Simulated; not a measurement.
# CsTe, PBE: a self-consistent calculation at fixed positions

Program: an electronic-structure code (development build), plane waves with its own PAW datasets. The cell is a known structure type with other elements put in, at an estimated volume. It was generated, and needn't be a real material.

## Input

Lengths are in Å, energies in eV and positions fractional. Keys for the starting density, mixing and convergence are left out.

```yaml
crystal:
  lattice:
    - [0.0, 3.158602, 3.158602]
    - [3.158602, 0.0, 3.158602]
    - [3.158602, 3.158602, 0.0]
  atoms:
    - { symbol: Cs, position: [0.0, 0.0, 0.0] }
    - { symbol: Te, position: [0.5, 0.5, 0.5] }
kpoints:
  mp_grid: { grid: [5, 5, 5], shift: [0.0, 0.0, 0.0] }
magnetization:
  spin_polarized: false
scf:
  occupations: { method: fermi_dirac }
  lower_state_search: "off"
hamiltonian:
  pseudopotentials: { kind: paw }
  xc: pbe
basis:
  ecutwfc: 420
```

## Result

- Free energy: -12649.5123 eV per cell, -6324.7562 eV per atom (its zero depends on the PAW datasets)
- Energy extrapolated to zero smearing: -12649.4764 eV per cell
- Valence electrons: 25
- k-points at the start of the run: 10
- Spin: not polarised

Electrons near each atom are the smooth valence density's integral over a sphere (radii in Å: Cs 1.40, Te 1.40). The spheres may overlap, only waves up to 11 Å⁻¹ are summed, and the values aren't ionic charges.

| Atom | Electrons |
|---|---|
| Cs 1 | 6.83 |
| Te 2 | 14.25 |

Long-wave Fourier components of the smooth valence density, as the integral over the cell of the density times exp(-iG·r), in electrons:

| h k l | d, Å | Re | Im |
|---|---|---|---|
| 0 0 1 | 3.647 | -6.82 | 0.00 |
| 0 1 0 | 3.647 | -6.82 | 0.00 |
| 1 0 0 | 3.647 | -6.82 | 0.00 |
| 1 1 1 | 3.647 | -6.82 | 0.00 |
| 0 1 1 | 3.159 | 13.2 | 0.00 |
| 1 0 1 | 3.159 | 13.2 | 0.00 |
| 1 1 0 | 3.159 | 13.2 | 0.00 |
| 0 1 -1 | 2.233 | 8.04 | 0.00 |
| 1 0 -1 | 2.233 | 8.04 | 0.00 |
| 1 1 2 | 2.233 | 8.04 | 0.00 |
| 1 2 1 | 2.233 | 8.04 | 0.00 |
| 1 -1 0 | 2.233 | 8.04 | 0.00 |
| 2 1 1 | 2.233 | 8.04 | 0.00 |
| 0 1 2 | 1.905 | -5.17 | 0.00 |

This state isn't known to be the ground state.
